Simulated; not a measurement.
# O, PBE: a self-consistent calculation at fixed positions

Program: an electronic-structure code (development build), plane waves with its own PAW datasets. The system is an isolated atom, molecule or cluster in a periodic box.

## Input

Lengths are in Å, energies in eV and positions fractional. Keys for the starting density, mixing and convergence are left out.

```yaml
crystal:
  lattice:
    - [6.667051, 0.0, 0.0]
    - [0.0, 6.947352, 0.0]
    - [0.0, 0.0, 7.24225]
  atoms:
    - { symbol: O, position: [0.159804, 0.990795, 0.763859] }
kpoints:
  mp_grid: { grid: [1, 1, 1], shift: [0.0, 0.0, 0.0] }
magnetization:
  spin_polarized: false
scf:
  occupations: { method: fermi_dirac }
  lower_state_search: "off"
hamiltonian:
  pseudopotentials: { kind: paw }
  xc: pbe
basis:
  ecutwfc: 420
```

## Result

- Free energy: -560.3362 eV per cell, -560.3362 eV per atom (its zero depends on the PAW datasets)
- Energy extrapolated to zero smearing: -560.1453 eV per cell
- Valence electrons: 6
- k-points at the start of the run: 1
- Spin: not polarised

Electrons near each atom are the smooth valence density's integral over a sphere (radii in Å: O 0.95). The spheres may overlap, only waves up to 11 Å⁻¹ are summed, and the values aren't ionic charges.

| Atom | Electrons |
|---|---|
| O 1 | 5.00 |

Long-wave Fourier components of the smooth valence density, as its integral over the cell times exp(-iG·r), in electrons:

| h k l | d, Å | Re | Im |
|---|---|---|---|
| 0 0 1 | 7.242 | 0.49 | 5.59 |
| 0 1 0 | 6.947 | 5.57 | 0.32 |
| 1 0 0 | 6.667 | 2.98 | -4.68 |
| 0 1 1 | 5.013 | 0.15 | 5.23 |
| 0 1 -1 | 5.013 | 0.76 | -5.17 |
| 1 0 1 | 4.905 | 4.61 | 2.40 |
| 1 0 -1 | 4.905 | -4.12 | -3.16 |
| 1 1 0 | 4.810 | 3.02 | -4.19 |
| 1 -1 0 | 4.810 | 2.52 | -4.51 |
| 1 1 1 | 4.007 | 4.17 | 2.49 |
| 1 1 -1 | 4.007 | -3.68 | -3.17 |
| 1 -1 1 | 4.007 | 4.43 | 1.99 |
| 1 -1 -1 | 4.007 | -4.02 | -2.73 |
| 0 0 2 | 3.621 | -4.57 | 0.80 |

This state isn't known to be the ground state.
